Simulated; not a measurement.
# BaVO3, ωPBEh: a self-consistent calculation at fixed positions

Program: an electronic-structure code (development build), plane waves with its own PAW datasets. The cell is a known structure type with other elements put in, at an estimated volume. It was generated, and needn't be a real material.

## Input

Lengths are in Å, energies in eV and positions fractional. Keys for the starting density, mixing and convergence are left out.

```yaml
crystal:
  lattice:
    - [4.01600335, 0.0, 0.0]
    - [0.0, 4.01600335, 0.0]
    - [0.0, 0.0, 4.03950355]
  atoms:
    - { symbol: Ba, position: [0.0, 0.0, 0.0] }
    - { symbol: V, position: [0.5, 0.5, 0.5021], spin: 2.0 }
    - { symbol: O, position: [0.5, 0.5, 0.9847] }
    - { symbol: O, position: [0.5, 0.0, 0.513] }
    - { symbol: O, position: [0.0, 0.5, 0.513] }
kpoints:
  mp_grid: { grid: [5, 5, 5], shift: [0, 0, 0] }
magnetization:
  spin_polarized: true
scf:
  occupations: { method: fermi_dirac }
hamiltonian:
  pseudopotentials: { kind: paw }
  xc: wpbeh
basis:
  ecutwfc: 420
```

## Result

- Free energy: -10570.4474 eV per cell, -2114.0895 eV per atom (its zero depends on the PAW datasets)
- Energy extrapolated to zero smearing: -10570.4465 eV per cell
- Valence electrons: 41
- k-points at the start of the run: 18
- Spin: collinear
- Total spin moment of the cell: about 1.0 μB

Electrons near each atom are the smooth valence density's integral over a sphere (radii in Å: Ba 1.40, V 1.40, O 0.95). The spheres may overlap, only waves up to 11 Å⁻¹ are summed, and the values aren't ionic charges. The spin moments are the program's own, from other spheres that don't overlap.

| Atom | Electrons | Spin moment, μB |
|---|---|---|
| Ba 1 | 7.41 | 0.00 |
| V 2 | 12.61 | 0.83 |
| O 3 | 5.71 | 0.00 |
| O 4 | 5.71 | -0.01 |
| O 5 | 5.71 | -0.01 |

Long-wave Fourier components of the smooth valence density, as the integral over the cell of the density times exp(-iG·r), in electrons:

| h k l | d, Å | Re | Im |
|---|---|---|---|
| 0 0 1 | 4.040 | -9.50 | 1.50 |
| 0 1 0 | 4.016 | -9.52 | 0.00 |
| 1 0 0 | 4.016 | -9.52 | 0.00 |
| 0 1 1 | 2.848 | 6.46 | -0.54 |
| 0 1 -1 | 2.848 | 6.55 | 0.54 |
| 1 0 1 | 2.848 | 6.46 | -0.54 |
| 1 0 -1 | 2.848 | 6.55 | 0.54 |
| 1 1 0 | 2.840 | 6.40 | 0.00 |
| 1 -1 0 | 2.840 | 6.52 | 0.00 |
| 1 1 1 | 2.323 | 6.25 | -0.15 |
| 1 1 -1 | 2.323 | 6.16 | 0.15 |
| 1 -1 1 | 2.323 | 6.15 | -0.15 |
| 1 -1 -1 | 2.323 | 6.15 | 0.15 |
| 0 0 2 | 2.020 | 15.7 | -0.55 |

This state isn't known to be the ground state. A hybrid can settle in a wrong state on a partly filled d or f shell, so these values are doubtful.
